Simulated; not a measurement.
# Pt2CdSc2, PBE: a self-consistent calculation at fixed positions

Program: an electronic-structure code (development build), plane waves with its own PAW datasets. The cell is a known structure type with other elements put in, then strained and with its atoms displaced. It was generated, and needn't be a real material.

## Input

Lengths are in Å, energies in eV and positions fractional. Keys for the starting density, mixing and convergence are left out.

```yaml
crystal:
  lattice:
    - [-2.093319, 2.768829, 4.307635]
    - [4.209839, -0.103009, 0.078059]
    - [1.959235, 2.637215, -4.289156]
  atoms:
    - { symbol: Pt, position: [0.734409, 0.484884, 0.720692] }
    - { symbol: Pt, position: [0.269094, 0.467639, 0.315854] }
    - { symbol: Cd, position: [0.005561, 0.002766, 0.991489] }
    - { symbol: Sc, position: [0.754525, 0.205903, 0.337431] }
    - { symbol: Sc, position: [0.251767, 0.762163, 0.682557] }
kpoints:
  mp_grid: { grid: [4, 5, 4], shift: [0.0, 0.0, 0.0] }
magnetization:
  spin_polarized: false
scf:
  occupations: { method: fermi_dirac }
  lower_state_search: "off"
hamiltonian:
  pseudopotentials: { kind: paw }
  xc: pbe
basis:
  ecutwfc: 420
```

## Result

- Free energy: -37575.1067 eV per cell, -7515.0213 eV per atom (its zero depends on the PAW datasets)
- Energy extrapolated to zero smearing: -37575.0346 eV per cell
- Valence electrons: 78
- k-points at the start of the run: 42
- Spin: not polarised

Electrons near each atom are the smooth valence density's integral over a sphere (radii in Å: Pt 1.40, Cd 1.40, Sc 1.40). The spheres may overlap, only waves up to 11 Å⁻¹ are summed, and the values aren't ionic charges.

| Atom | Electrons |
|---|---|
| Pt 1 | 17.26 |
| Pt 2 | 17.23 |
| Cd 3 | 19.14 |
| Sc 4 | 9.49 |
| Sc 5 | 9.49 |

Long-wave Fourier components of the smooth valence density, as its integral over the cell times exp(-iG·r), in electrons:

| h k l | d, Å | Re | Im |
|---|---|---|---|
| 1 0 0 | 4.601 | 13.7 | -0.56 |
| 0 0 1 | 4.568 | 0.35 | 2.36 |
| 1 0 -1 | 4.335 | 29.2 | 0.80 |
| 0 1 0 | 3.839 | -7.82 | -3.91 |
| 1 -1 -1 | 3.729 | -5.89 | -0.19 |
| 1 -1 0 | 3.400 | 4.85 | 0.76 |
| 0 1 1 | 3.241 | 7.06 | 0.23 |
| 0 1 -1 | 2.708 | 27.9 | 2.35 |
| 1 0 1 | 2.700 | 4.72 | 1.66 |
| 2 -1 -1 | 2.644 | 22.2 | -2.09 |
| 1 1 0 | 2.638 | 24.1 | 0.37 |
| 2 0 -1 | 2.557 | 18.3 | -1.20 |
| 1 -1 -2 | 2.555 | 27.1 | -0.90 |
| 1 0 -2 | 2.540 | 12.1 | -2.60 |

This state isn't known to be the ground state.
